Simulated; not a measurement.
# CsBH4, LDA with spin-orbit coupling: a self-consistent calculation at fixed positions

Program: an electronic-structure code (development build), plane waves with its own PAW datasets. The cell is a known structure type with other elements put in, then strained and with its atoms displaced. It was generated, and needn't be a real material.

## Input

Lengths are in Å, energies in eV and positions fractional. Keys for the starting density, mixing and convergence are left out.

```yaml
crystal:
  lattice:
    - [2.696271, 2.589069, 0.003523]
    - [2.658627, -2.549712, 0.013851]
    - [-0.012655, 0.007865, -3.909069]
  atoms:
    - { symbol: Cs, position: [0.999227, 0.000642, 0.001385] }
    - { symbol: B, position: [0.495555, 0.51227, 0.500912] }
    - { symbol: H, position: [0.492584, 0.248632, 0.675563] }
    - { symbol: H, position: [0.501398, 0.736315, 0.665237] }
    - { symbol: H, position: [0.239701, 0.520237, 0.34151] }
    - { symbol: H, position: [0.741441, 0.492178, 0.329078] }
kpoints:
  mp_grid: { grid: [5, 5, 5], shift: [0.0, 0.5, 0.0] }
magnetization:
  noncollinear: true
  spin_orbit: true
scf:
  occupations: { method: cold, width: 0.0258 }
hamiltonian:
  pseudopotentials: { kind: paw_fr }
  xc: lda
basis:
  ecutwfc: 420
```

## Result

- Free energy: -5721.7840 eV per cell, -953.6307 eV per atom (its zero depends on the PAW datasets)
- Energy extrapolated to zero smearing: -5721.7840 eV per cell
- Valence electrons: 16
- k-points at the start of the run: 63
- Spin: spinor wavefunctions, with every site's spin moment under 0.01 μB

Electrons near each atom are the smooth valence density's integral over a sphere (radii in Å: Cs 1.40, B 1.15, H 0.66). The spheres may overlap, only waves up to 11 Å⁻¹ are summed, and the values aren't ionic charges.

| Atom | Electrons |
|---|---|
| Cs 1 | 6.80 |
| B 2 | 4.07 |
| H 3 | 0.81 |
| H 4 | 0.93 |
| H 5 | 0.85 |
| H 6 | 0.85 |

Long-wave Fourier components of the smooth valence density, as its integral over the cell times exp(-iG·r), in electrons:

| h k l | d, Å | Re | Im |
|---|---|---|---|
| 0 0 1 | 3.909 | 0.89 | 0.01 |
| 1 0 0 | 3.735 | 0.73 | -0.07 |
| 0 1 0 | 3.680 | 0.63 | 0.20 |
| 1 0 -1 | 2.703 | 4.21 | 1.28 |
| 1 0 1 | 2.698 | 4.29 | -1.07 |
| 0 1 -1 | 2.690 | 4.21 | -1.22 |
| 1 1 0 | 2.677 | 3.72 | -0.07 |
| 0 1 1 | 2.670 | 4.25 | 0.85 |
| 1 -1 0 | 2.569 | 3.21 | 0.15 |
| 1 1 -1 | 2.216 | 0.36 | 0.12 |
| 1 1 1 | 2.202 | 0.30 | -0.02 |
| 1 -1 1 | 2.151 | 0.29 | -0.01 |
| 1 -1 -1 | 2.143 | 0.34 | -0.28 |
| 0 0 2 | 1.954 | 0.17 | 0.00 |

This state isn't known to be the ground state.
